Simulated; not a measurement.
# Ca2C2O6, a composed functional: a self-consistent calculation at fixed positions

Program: an electronic-structure code (development build), plane waves with its own PAW datasets. The cell matches entry 9015460 of the Crystallography Open Database, at 1.002 times its volume per atom.

## Input

Lengths are in Å, energies in eV and positions fractional. Keys for the starting density, mixing and convergence are left out.

```yaml
crystal:
  lattice:
    - [4.977283, 0.0, 0.0]
    - [-2.488641, 4.31046, 0.0]
    - [-2.488641, 1.43682, 5.826139]
  atoms:
    - { symbol: Ca, position: [0.0, 0.0, 0.0] }
    - { symbol: Ca, position: [0.5, 0.5, 0.5] }
    - { symbol: C, position: [0.25, 0.75, 0.75] }
    - { symbol: C, position: [0.75, 0.25, 0.25] }
    - { symbol: O, position: [0.499, 0.75, 0.75] }
    - { symbol: O, position: [0.25, 0.999, 0.75] }
    - { symbol: O, position: [0.001, 0.501, 0.75] }
    - { symbol: O, position: [0.501, 0.25, 0.25] }
    - { symbol: O, position: [0.75, 0.001, 0.25] }
    - { symbol: O, position: [0.999, 0.499, 0.25] }
kpoints:
  mp_grid: { grid: [4, 4, 3], shift: [0.0, 0.0, 0.5] }
magnetization:
  spin_polarized: false
scf:
  occupations: { method: fermi_dirac }
  lower_state_search: "off"
hamiltonian:
  pseudopotentials: { kind: paw }
  xc:
    exchange: { pbe: { weight: 1.0, kappa: 0.478, mu: 0.1793 } }
    correlation: pbe
basis:
  ecutwfc: 420
```

## Result

- Free energy: -7484.8841 eV per cell, -748.4884 eV per atom (its zero depends on the PAW datasets)
- Energy extrapolated to zero smearing: -7484.8841 eV per cell
- Valence electrons: 64
- k-points at the start of the run: 17
- Spin: not polarised

Electrons near each atom are the smooth valence density's integral over a sphere (radii in Å: Ca 1.40, C 1.06, O 0.95). The spheres may overlap, only waves up to 11 Å⁻¹ are summed, and the values aren't ionic charges.

| Atom | Electrons |
|---|---|
| Ca 1 | 8.48 |
| Ca 2 | 8.48 |
| C 3 | 6.58 |
| C 4 | 6.58 |
| O 5 | 6.04 |
| O 6 | 6.04 |
| O 7 | 6.04 |
| O 8 | 6.04 |
| O 9 | 6.04 |
| O 10 | 6.04 |

Long-wave Fourier components of the smooth valence density, as its integral over the cell times exp(-iG·r), in electrons:

| h k l | d, Å | Re | Im |
|---|---|---|---|
| 0 1 1 | 3.866 | -1.88 | 0.00 |
| 1 0 -1 | 3.866 | -1.88 | 0.00 |
| 1 -1 0 | 3.866 | -1.88 | 0.00 |
| 0 1 -1 | 3.069 | 24.7 | 0.00 |
| 1 0 1 | 3.069 | 24.7 | 0.00 |
| 1 -1 -2 | 3.069 | 24.7 | 0.00 |
| 0 0 2 | 2.913 | -19.6 | 0.00 |
| 1 -2 -1 | 2.489 | 4.83 | 0.00 |
| 1 1 0 | 2.489 | 4.83 | 0.00 |
| 2 -1 -1 | 2.489 | 4.83 | 0.00 |
| 1 -2 0 | 2.289 | 14.3 | 0.00 |
| 1 -2 -2 | 2.289 | -14.3 | 0.00 |
| 2 -1 -2 | 2.289 | 14.3 | 0.00 |
| 1 1 1 | 2.289 | 14.3 | 0.00 |

This state isn't known to be the ground state.
